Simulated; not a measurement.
# Rh3Np, PBE: a self-consistent calculation at fixed positions

Program: an electronic-structure code (development build), plane waves with its own PAW datasets. The cell matches entry 1523565 of the Crystallography Open Database, at 1.028 times its volume per atom.

## Input

Lengths are in Å, energies in eV and positions fractional. Keys for the starting density, mixing and convergence are left out.

```yaml
crystal:
  lattice:
    - [4.07172529, 0.0, 0.0]
    - [0.0, 4.07172529, 0.0]
    - [0.0, 0.0, 4.07172529]
  atoms:
    - { symbol: Rh, position: [0.0, 0.5, 0.5] }
    - { symbol: Rh, position: [0.5, 0.0, 0.5] }
    - { symbol: Rh, position: [0.5, 0.5, 0.0] }
    - { symbol: Np, position: [0.0, 0.0, 0.0] }
kpoints:
  mp_grid: { grid: [5, 5, 5], shift: [0.0, 0.0, 0.0] }
magnetization:
  spin_polarized: true
scf:
  occupations: { method: fermi_dirac }
hamiltonian:
  pseudopotentials: { kind: paw }
  xc: pbe
basis:
  ecutwfc: 420
```

## Result

- Free energy: -33775.1130 eV per cell, -8443.7783 eV per atom (its zero depends on the PAW datasets)
- Energy extrapolated to zero smearing: -33774.9546 eV per cell
- Valence electrons: 66
- k-points at the start of the run: 10
- Spin: collinear
- Total spin moment of the cell: about 1.6 μB

Electrons near each atom are the smooth valence density's integral over a sphere (radii in Å: Rh 1.40, Np 1.40). The spheres may overlap, only waves up to 11 Å⁻¹ are summed, and the values aren't ionic charges. The spin moments are the program's own, from other spheres that don't overlap.

| Atom | Electrons | Spin moment, μB |
|---|---|---|
| Rh 1 | 16.29 | -0.42 |
| Rh 2 | 16.29 | -0.42 |
| Rh 3 | 16.29 | -0.42 |
| Np 4 | 12.26 | 2.59 |

Long-wave Fourier components of the smooth valence density, as the integral over the cell of the density times exp(-iG·r), in electrons:

| h k l | d, Å | Re | Im |
|---|---|---|---|
| 0 0 1 | 4.072 | -3.85 | 0.00 |
| 0 1 0 | 4.072 | -3.85 | 0.00 |
| 1 0 0 | 4.072 | -3.85 | 0.00 |
| 0 1 1 | 2.879 | -4.25 | 0.00 |
| 0 1 -1 | 2.879 | -4.25 | 0.00 |
| 1 0 1 | 2.879 | -4.25 | 0.00 |
| 1 0 -1 | 2.879 | -4.25 | 0.00 |
| 1 1 0 | 2.879 | -4.25 | 0.00 |
| 1 -1 0 | 2.879 | -4.25 | 0.00 |
| 1 1 1 | 2.351 | 29.1 | 0.00 |
| 1 1 -1 | 2.351 | 29.1 | 0.00 |
| 1 -1 1 | 2.351 | 29.1 | 0.00 |
| 1 -1 -1 | 2.351 | 29.1 | 0.00 |
| 0 0 2 | 2.036 | 23.4 | 0.00 |

This state isn't known to be the ground state. An open f shell has many self-consistent states, and a run often ends in a higher one.
